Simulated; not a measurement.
# GaAg, PBE: a self-consistent calculation at fixed positions

Program: an electronic-structure code (development build), plane waves with its own PAW datasets. The cell matches entry 1509342 of the Crystallography Open Database, at 1.024 times its volume per atom.

## Input

Lengths are in Å, energies in eV and positions fractional. Keys for the starting density, mixing and convergence are left out.

```yaml
crystal:
  lattice:
    - [3.19566, 0.0, 0.0]
    - [0.0, 3.19566, 0.0]
    - [0.0, 0.0, 3.19566]
  atoms:
    - { symbol: Ga, position: [0.5, 0.5, 0.5] }
    - { symbol: Ag, position: [0.0, 0.0, 0.0] }
kpoints:
  mp_grid: { grid: [6, 6, 6], shift: [0.0, 0.0, 0.0] }
magnetization:
  spin_polarized: false
scf:
  occupations: { method: fermi_dirac }
  lower_state_search: "off"
hamiltonian:
  pseudopotentials: { kind: paw }
  xc: pbe
basis:
  ecutwfc: 420
```

## Result

- Free energy: -11373.4008 eV per cell, -5686.7004 eV per atom (its zero depends on the PAW datasets)
- Energy extrapolated to zero smearing: -11373.3840 eV per cell
- Valence electrons: 32
- k-points at the start of the run: 20
- Spin: not polarised

Electrons near each atom are the smooth valence density's integral over a sphere (radii in Å: Ga 1.40, Ag 1.40). The spheres may overlap, only waves up to 11 Å⁻¹ are summed, and the values aren't ionic charges.

| Atom | Electrons |
|---|---|
| Ga 1 | 12.04 |
| Ag 2 | 18.18 |

Long-wave Fourier components of the smooth valence density, as its integral over the cell times exp(-iG·r), in electrons:

| h k l | d, Å | Re | Im |
|---|---|---|---|
| 0 0 1 | 3.196 | 3.80 | 0.00 |
| 0 1 0 | 3.196 | 3.80 | 0.00 |
| 1 0 0 | 3.196 | 3.80 | 0.00 |
| 0 1 1 | 2.260 | 17.3 | 0.00 |
| 0 1 -1 | 2.260 | 17.3 | 0.00 |
| 1 0 1 | 2.260 | 17.3 | 0.00 |
| 1 0 -1 | 2.260 | 17.3 | 0.00 |
| 1 1 0 | 2.260 | 17.3 | 0.00 |
| 1 -1 0 | 2.260 | 17.3 | 0.00 |
| 1 1 1 | 1.845 | 0.92 | 0.00 |
| 1 1 -1 | 1.845 | 0.92 | 0.00 |
| 1 -1 1 | 1.845 | 0.92 | 0.00 |
| 1 -1 -1 | 1.845 | 0.92 | 0.00 |
| 0 0 2 | 1.598 | 11.5 | 0.00 |

This state isn't known to be the ground state.
